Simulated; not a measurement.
# GeCaO4Li2, a composed functional: a self-consistent calculation at fixed positions

Program: an electronic-structure code (development build), plane waves with its own PAW datasets. The cell is a known structure type with other elements put in, at an estimated volume. It was generated, and needn't be a real material.

## Input

Lengths are in Å, energies in eV and positions fractional. Keys for the starting density, mixing and convergence are left out.

```yaml
crystal:
  lattice:
    - [-2.583217, 2.583217, 3.319744]
    - [2.583217, -2.583217, 3.319744]
    - [2.583217, 2.583217, -3.319744]
  atoms:
    - { symbol: Ge, position: [0.0, 0.0, 0.0] }
    - { symbol: Ca, position: [0.5, 0.5, 0.0] }
    - { symbol: O, position: [0.331, 0.331, 0.378] }
    - { symbol: O, position: [0.669, 0.047, 0.0] }
    - { symbol: O, position: [0.953, 0.953, 0.622] }
    - { symbol: O, position: [0.047, 0.669, 0.0] }
    - { symbol: Li, position: [0.75, 0.25, 0.5] }
    - { symbol: Li, position: [0.25, 0.75, 0.5] }
kpoints:
  mp_grid: { grid: [5, 5, 5], shift: [0.5, 0.5, 0.5] }
magnetization:
  spin_polarized: false
scf:
  occupations: { method: fermi_dirac, width: 0.084 }
  lower_state_search: "off"
hamiltonian:
  pseudopotentials: { kind: paw }
  xc: { exchange: r2scan, correlation: pbe }
basis:
  ecutwfc: 500
```

## Result

- Free energy: -8817.6554 eV per cell, -1102.2069 eV per atom (its zero depends on the PAW datasets)
- Energy extrapolated to zero smearing: -8817.6554 eV per cell
- Valence electrons: 54
- k-points at the start of the run: 18
- Spin: not polarised

Electrons near each atom are the smooth valence density's integral over a sphere (radii in Å: Ge 1.40, Ca 1.40, O 0.95, Li 1.40). The spheres may overlap, only waves up to 11 Å⁻¹ are summed, and the values aren't ionic charges.

| Atom | Electrons |
|---|---|
| Ge 1 | 16.28 |
| Ca 2 | 8.41 |
| O 3 | 5.88 |
| O 4 | 5.88 |
| O 5 | 5.88 |
| O 6 | 5.88 |
| Li 7 | 3.50 |
| Li 8 | 3.50 |

Long-wave Fourier components of the smooth valence density, as its integral over the cell times exp(-iG·r), in electrons:

| h k l | d, Å | Re | Im |
|---|---|---|---|
| 0 1 0 | 4.077 | 8.98 | 0.00 |
| 0 1 -1 | 4.077 | 8.98 | 0.00 |
| 1 0 0 | 4.077 | 8.98 | 0.00 |
| 1 0 -1 | 4.077 | 8.98 | 0.00 |
| 0 0 1 | 3.653 | 15.6 | 0.00 |
| 1 -1 0 | 3.653 | 15.6 | 0.00 |
| 1 1 -1 | 3.320 | 7.88 | 0.00 |
| 1 -1 1 | 2.583 | 5.21 | 0.00 |
| 1 -1 -1 | 2.583 | 5.21 | 0.00 |
| 0 2 -1 | 2.457 | 16.1 | -13.3 |
| 1 1 0 | 2.457 | 16.1 | 13.3 |
| 1 1 -2 | 2.457 | 16.1 | 13.3 |
| 2 0 -1 | 2.457 | 16.1 | -13.3 |
| 0 1 1 | 2.182 | 1.42 | 6.94 |

This state isn't known to be the ground state.
